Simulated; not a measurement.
# Yb2Pt6, PBE: a self-consistent calculation at fixed positions

Program: an electronic-structure code (development build), plane waves with its own PAW datasets. The cell is strained, with displaced atoms. It was generated, and needn't be a real material.

## Input

Lengths are in Å, energies in eV and positions fractional. Keys for the starting density, mixing and convergence are left out.

```yaml
crystal:
  lattice:
    - [4.046228, -0.020509, -4.052941]
    - [0.008488, 4.040106, 0.028997]
    - [4.091591, 0.037485, 4.098304]
  atoms:
    - { symbol: Yb, position: [0.996313, 0.027741, 0.024698] }
    - { symbol: Yb, position: [0.510568, 0.993516, 0.511447] }
    - { symbol: Pt, position: [0.253109, 0.481946, 0.719493] }
    - { symbol: Pt, position: [0.756659, 0.497027, 0.247906] }
    - { symbol: Pt, position: [0.035715, 0.973227, 0.519887] }
    - { symbol: Pt, position: [0.513557, 0.002748, 0.989467] }
    - { symbol: Pt, position: [0.238282, 0.49446, 0.257803] }
    - { symbol: Pt, position: [0.757352, 0.507876, 0.723506] }
kpoints:
  mp_grid: { grid: [3, 5, 3], shift: [0.5, 0.0, 0.0] }
magnetization:
  spin_polarized: false
scf:
  occupations: { method: fermi_dirac }
  lower_state_search: "off"
hamiltonian:
  pseudopotentials: { kind: paw }
  xc: pbe
basis:
  ecutwfc: 420
```

## Result

- Free energy: -102733.2641 eV per cell, -12841.6580 eV per atom (its zero depends on the PAW datasets)
- Energy extrapolated to zero smearing: -102732.9781 eV per cell
- Valence electrons: 156
- k-points at the start of the run: 23
- Spin: not polarised

Electrons near each atom are the smooth valence density's integral over a sphere (radii in Å: Yb 1.40, Pt 1.40). The spheres may overlap, only waves up to 11 Å⁻¹ are summed, and the values aren't ionic charges.

| Atom | Electrons |
|---|---|
| Yb 1 | 22.36 |
| Yb 2 | 22.43 |
| Pt 3 | 17.12 |
| Pt 4 | 17.05 |
| Pt 5 | 17.16 |
| Pt 6 | 16.97 |
| Pt 7 | 17.07 |
| Pt 8 | 17.06 |

Long-wave Fourier components of the smooth valence density, as the integral over the cell of the density times exp(-iG·r), in electrons:

| h k l | d, Å | Re | Im |
|---|---|---|---|
| 0 0 1 | 5.791 | -6.20 | 0.73 |
| 1 0 0 | 5.727 | 1.88 | -0.21 |
| 1 0 -1 | 4.075 | 11.0 | 9.31 |
| 1 0 1 | 4.069 | 11.5 | -0.31 |
| 0 1 0 | 4.040 | 10.8 | -2.10 |
| 0 1 1 | 3.334 | 3.78 | -4.39 |
| 1 -1 0 | 3.312 | -0.67 | 1.44 |
| 0 1 -1 | 3.293 | 5.05 | -6.95 |
| 1 1 0 | 3.290 | -3.93 | -1.70 |
| 0 0 2 | 2.895 | 11.1 | -15.1 |
| 1 -1 -1 | 2.890 | 10.2 | 5.84 |
| 1 1 1 | 2.873 | 10.8 | -5.58 |
| 2 0 0 | 2.863 | 9.98 | -6.92 |
| 1 -1 1 | 2.861 | 12.1 | 4.55 |

This state isn't known to be the ground state.
